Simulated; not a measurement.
# Ga2F6, r2SCAN: a self-consistent calculation at fixed positions

Program: an electronic-structure code (development build), plane waves with its own PAW datasets. The cell matches entry 8100893 of the Crystallography Open Database, at 0.988 times its volume per atom.

## Input

Lengths are in Å, energies in eV and positions fractional. Keys for the starting density, mixing and convergence are left out.

```yaml
crystal:
  lattice:
    - [4.992431, 0.0, 0.0]
    - [-2.496216, 4.323573, 0.0]
    - [-2.496216, 1.441191, 4.313094]
  atoms:
    - { symbol: Ga, position: [0.0, 0.0, 0.0] }
    - { symbol: Ga, position: [0.5, 0.5, 0.5] }
    - { symbol: F, position: [0.1424, 0.6425, 0.2499] }
    - { symbol: F, position: [0.3575, 0.25, 0.2499] }
    - { symbol: F, position: [0.75, 0.8576, 0.2499] }
    - { symbol: F, position: [0.8576, 0.3575, 0.7501] }
    - { symbol: F, position: [0.6425, 0.75, 0.7501] }
    - { symbol: F, position: [0.25, 0.1424, 0.7501] }
kpoints:
  mp_grid: { grid: [5, 5, 4], shift: [0.5, 0.5, 0.0] }
magnetization:
  spin_polarized: false
scf:
  occupations: { method: methfessel_paxton, width: 0.0565 }
  lower_state_search: "off"
hamiltonian:
  pseudopotentials: { kind: paw }
  xc: r2scan
basis:
  ecutwfc: 500
```

## Result

- Free energy: -12444.8738 eV per cell, -1555.6092 eV per atom (its zero depends on the PAW datasets)
- Energy extrapolated to zero smearing: -12444.8738 eV per cell
- Valence electrons: 68
- k-points at the start of the run: 51
- Spin: not polarised

Electrons near each atom are the smooth valence density's integral over a sphere (radii in Å: Ga 1.40, F 0.96). The spheres may overlap, only waves up to 11 Å⁻¹ are summed, and the values aren't ionic charges.

| Atom | Electrons |
|---|---|
| Ga 1 | 13.37 |
| Ga 2 | 13.37 |
| F 3 | 6.81 |
| F 4 | 6.81 |
| F 5 | 6.81 |
| F 6 | 6.81 |
| F 7 | 6.81 |
| F 8 | 6.81 |

Long-wave Fourier components of the smooth valence density, as its integral over the cell times exp(-iG·r), in electrons:

| h k l | d, Å | Re | Im |
|---|---|---|---|
| 0 0 1 | 4.313 | 0.02 | 0.00 |
| 1 -1 0 | 3.595 | 25.8 | 0.00 |
| 0 1 1 | 3.595 | 25.8 | 0.00 |
| 1 0 -1 | 3.595 | 25.8 | 0.00 |
| 0 1 -1 | 2.590 | 10.8 | 0.00 |
| 1 0 1 | 2.590 | 10.8 | 0.00 |
| 1 -1 -2 | 2.590 | 10.8 | 0.00 |
| 1 1 0 | 2.496 | 3.05 | 0.00 |
| 1 -2 -1 | 2.496 | 3.05 | 0.00 |
| 2 -1 -1 | 2.496 | 3.05 | 0.00 |
| 1 1 1 | 2.160 | 19.3 | 0.00 |
| 1 -2 0 | 2.160 | 19.3 | 0.00 |
| 1 -2 -2 | 2.160 | -19.3 | 0.00 |
| 2 -1 0 | 2.160 | -19.3 | 0.00 |

This state isn't known to be the ground state.
